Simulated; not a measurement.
# S2Pb2Hf2, r2SCAN: a self-consistent calculation at fixed positions

Program: an electronic-structure code (development build), plane waves with its own PAW datasets. The cell is a known structure type with other elements put in, then strained and with its atoms displaced. It was generated, and needn't be a real material.

## Input

Lengths are in Å, energies in eV and positions fractional. Keys for the starting density, mixing and convergence are left out.

```yaml
crystal:
  lattice:
    - [3.938116, 0.000399, -0.00064]
    - [0.000399, 3.945493, -0.002969]
    - [-0.001421, -0.006598, 8.761061]
  atoms:
    - { symbol: S, position: [0.978404, 0.516235, 0.620241] }
    - { symbol: S, position: [0.524631, 0.954365, 0.40279] }
    - { symbol: Pb, position: [0.894258, 0.9994, 0.987156] }
    - { symbol: Pb, position: [0.50006, 0.561369, 0.004778] }
    - { symbol: Hf, position: [0.978446, 0.495573, 0.260412] }
    - { symbol: Hf, position: [0.496284, 0.060474, 0.696778] }
kpoints:
  mp_grid: { grid: [5, 5, 2], shift: [0.5, 0.5, 0.0] }
magnetization:
  spin_polarized: false
scf:
  occupations: { method: gaussian, width: 0.0383 }
  lower_state_search: "off"
hamiltonian:
  pseudopotentials: { kind: paw }
  xc: r2scan
basis:
  ecutwfc: 500
```

## Result

- Free energy: -57119.7353 eV per cell, -9519.9559 eV per atom (its zero depends on the PAW datasets)
- Energy extrapolated to zero smearing: -57119.7347 eV per cell
- Valence electrons: 92
- k-points at the start of the run: 26
- Spin: not polarised

Electrons near each atom are the smooth valence density's integral over a sphere (radii in Å: S 1.32, Pb 1.40, Hf 1.40). The spheres may overlap, only waves up to 11 Å⁻¹ are summed, and the values aren't ionic charges.

| Atom | Electrons |
|---|---|
| S 1 | 5.31 |
| S 2 | 5.30 |
| Pb 3 | 12.59 |
| Pb 4 | 12.60 |
| Hf 5 | 23.65 |
| Hf 6 | 23.67 |

Long-wave Fourier components of the smooth valence density, as its integral over the cell times exp(-iG·r), in electrons:

| h k l | d, Å | Re | Im |
|---|---|---|---|
| 0 0 1 | 8.761 | 7.57 | -0.05 |
| 0 0 2 | 4.380 | -15.3 | -9.47 |
| 0 1 0 | 3.946 | -0.90 | -2.97 |
| 1 0 0 | 3.938 | -2.15 | 9.21 |
| 0 1 -1 | 3.599 | -10.9 | -28.0 |
| 0 1 1 | 3.595 | 2.44 | 37.4 |
| 1 0 -1 | 3.592 | 0.93 | 36.6 |
| 1 0 1 | 3.591 | 6.05 | -27.3 |
| 0 1 -2 | 2.934 | 9.77 | 14.0 |
| 0 1 2 | 2.929 | 1.45 | 2.95 |
| 1 0 -2 | 2.929 | -4.41 | -6.55 |
| 1 0 2 | 2.928 | -6.98 | 11.7 |
| 0 0 3 | 2.920 | 33.8 | 8.02 |
| 1 1 0 | 2.788 | -24.3 | 4.41 |

This state isn't known to be the ground state.
